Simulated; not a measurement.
# Au7K4Ge2, r2SCAN: a self-consistent calculation at fixed positions

Program: an electronic-structure code (development build), plane waves with its own PAW datasets. The cell is disordered. It was generated, and needn't be a real material.

## Input

Lengths are in Å, energies in eV and positions fractional. Keys for the starting density, mixing and convergence are left out.

```yaml
crystal:
  lattice:
    - [7.907691, 2.226305, -0.328382]
    - [0.000219, 6.15555, -0.018245]
    - [1.227817, -0.364643, 7.060903]
  atoms:
    - { symbol: Au, position: [0.184312, 0.17322, 0.042875] }
    - { symbol: K, position: [0.85882, 0.387282, 0.855455] }
    - { symbol: K, position: [0.08882, 0.712526, 0.075127] }
    - { symbol: Au, position: [0.284879, 0.214749, 0.685637] }
    - { symbol: Au, position: [0.113083, 0.482439, 0.447585] }
    - { symbol: Au, position: [0.627043, 0.83424, 0.404067] }
    - { symbol: Au, position: [0.471674, 0.560231, 0.2198] }
    - { symbol: Au, position: [0.206453, 0.014247, 0.376772] }
    - { symbol: Au, position: [0.616148, 0.207262, 0.625335] }
    - { symbol: Ge, position: [0.905408, 0.949359, 0.450352] }
    - { symbol: Ge, position: [0.809869, 0.421209, 0.440566] }
    - { symbol: K, position: [0.360623, 0.685452, 0.663691] }
    - { symbol: K, position: [0.658001, 0.969035, 0.996348] }
kpoints:
  mp_grid: { grid: [3, 3, 3], shift: [0.0, 0.5, 0.0] }
magnetization:
  spin_polarized: false
scf:
  occupations: { method: fermi_dirac, width: 0.0381 }
  lower_state_search: "off"
hamiltonian:
  pseudopotentials: { kind: paw }
  xc: r2scan
basis:
  ecutwfc: 500
```

## Result

- Free energy: -106919.6404 eV per cell, -8224.5877 eV per atom (its zero depends on the PAW datasets)
- Energy extrapolated to zero smearing: -106919.6316 eV per cell
- Valence electrons: 197
- k-points at the start of the run: 14
- Spin: not polarised

Electrons near each atom are the smooth valence density's integral over a sphere (radii in Å: Au 1.40, K 1.40, Ge 1.40). The spheres may overlap, only waves up to 11 Å⁻¹ are summed, and the values aren't ionic charges.

| Atom | Electrons |
|---|---|
| Au 1 | 17.88 |
| K 2 | 7.89 |
| K 3 | 7.91 |
| Au 4 | 17.94 |
| Au 5 | 17.84 |
| Au 6 | 17.92 |
| Au 7 | 17.76 |
| Au 8 | 17.90 |
| Au 9 | 17.96 |
| Ge 10 | 12.82 |
| Ge 11 | 12.75 |
| K 12 | 7.93 |
| K 13 | 7.85 |

Long-wave Fourier components of the smooth valence density, as the integral over the cell of the density times exp(-iG·r), in electrons:

| h k l | d, Å | Re | Im |
|---|---|---|---|
| 1 0 0 | 7.846 | -3.54 | -18.7 |
| 0 0 1 | 7.104 | -51.0 | -20.3 |
| 0 1 0 | 5.902 | 6.56 | -21.4 |
| 1 0 1 | 5.647 | -2.40 | -19.6 |
| 1 1 0 | 5.513 | -16.2 | -12.0 |
| 1 0 -1 | 4.953 | 3.11 | -6.56 |
| 0 1 -1 | 4.749 | -33.5 | -4.29 |
| 1 1 1 | 4.377 | -14.2 | -15.8 |
| 0 1 1 | 4.356 | 31.3 | 1.54 |
| 1 1 -1 | 4.334 | 19.9 | 2.03 |
| 1 -1 0 | 4.189 | 13.5 | 5.50 |
| 2 0 0 | 3.923 | -23.9 | -30.7 |
| 1 -1 1 | 3.837 | 23.2 | -21.1 |
| 2 1 0 | 3.791 | -27.4 | 11.3 |

This state isn't known to be the ground state.
